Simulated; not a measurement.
# IMgBi2O4, a composed functional: a self-consistent calculation at fixed positions

Program: an electronic-structure code (development build), plane waves with its own PAW datasets. The cell is a known structure type with other elements put in, then strained and with its atoms displaced. It was generated, and needn't be a real material.

## Input

Lengths are in Å, energies in eV and positions fractional. Keys for the starting density, mixing and convergence are left out.

```yaml
crystal:
  lattice:
    - [3.705179, -0.029359, -0.02456]
    - [-0.029359, 3.71025, 0.011167]
    - [-0.060515, 0.027516, 9.154863]
  atoms:
    - { symbol: I, position: [0.016058, 0.037836, 0.46209] }
    - { symbol: Mg, position: [0.931312, 0.960356, 0.002648] }
    - { symbol: Bi, position: [0.487875, 0.494762, 0.746522] }
    - { symbol: Bi, position: [0.496183, 0.46392, 0.236633] }
    - { symbol: O, position: [0.489111, 0.978841, 0.84328] }
    - { symbol: O, position: [0.089268, 0.42415, 0.850693] }
    - { symbol: O, position: [0.524305, 0.068113, 0.141425] }
    - { symbol: O, position: [0.978753, 0.499701, 0.123805] }
kpoints:
  mp_grid: { grid: [5, 5, 2], shift: [0.0, 0.5, 0.0] }
magnetization:
  spin_polarized: false
scf:
  occupations: { method: gaussian, width: 0.0918 }
  lower_state_search: "off"
hamiltonian:
  pseudopotentials: { kind: paw }
  xc:
    exchange: { pbe: { weight: 1.0, kappa: 0.639, mu: 0.1524 } }
    correlation: pbe
basis:
  ecutwfc: 420
```

## Result

- Free energy: -36152.2116 eV per cell, -4519.0265 eV per atom (its zero depends on the PAW datasets)
- Energy extrapolated to zero smearing: -36152.2038 eV per cell
- Valence electrons: 81
- k-points at the start of the run: 26
- Spin: not polarised

Electrons near each atom are the smooth valence density's integral over a sphere (radii in Å: I 1.40, Mg 1.40, Bi 1.40, O 0.95). The spheres may overlap, only waves up to 11 Å⁻¹ are summed, and the values aren't ionic charges.

| Atom | Electrons |
|---|---|
| I 1 | 15.11 |
| Mg 2 | 9.31 |
| Bi 3 | 13.52 |
| Bi 4 | 13.64 |
| O 5 | 5.76 |
| O 6 | 5.84 |
| O 7 | 5.98 |
| O 8 | 5.74 |

Long-wave Fourier components of the smooth valence density, as its integral over the cell times exp(-iG·r), in electrons:

| h k l | d, Å | Re | Im |
|---|---|---|---|
| 0 0 1 | 9.154 | 9.35 | -2.91 |
| 0 0 2 | 4.577 | -6.28 | 2.98 |
| 0 1 0 | 3.710 | 0.39 | -7.01 |
| 1 0 0 | 3.705 | -0.82 | -0.44 |
| 1 0 -1 | 3.450 | -7.91 | 6.55 |
| 0 1 1 | 3.445 | -6.83 | -0.45 |
| 0 1 -1 | 3.431 | -1.76 | 4.48 |
| 1 0 1 | 3.418 | -0.72 | 0.32 |
| 0 0 3 | 3.051 | -17.9 | -10.4 |
| 1 0 -2 | 2.898 | 27.2 | -1.88 |
| 0 1 2 | 2.890 | 28.9 | 8.70 |
| 0 1 -2 | 2.874 | 28.1 | -4.17 |
| 1 0 2 | 2.861 | 35.5 | 8.65 |
| 1 -1 0 | 2.642 | 14.6 | 3.58 |

This state isn't known to be the ground state.
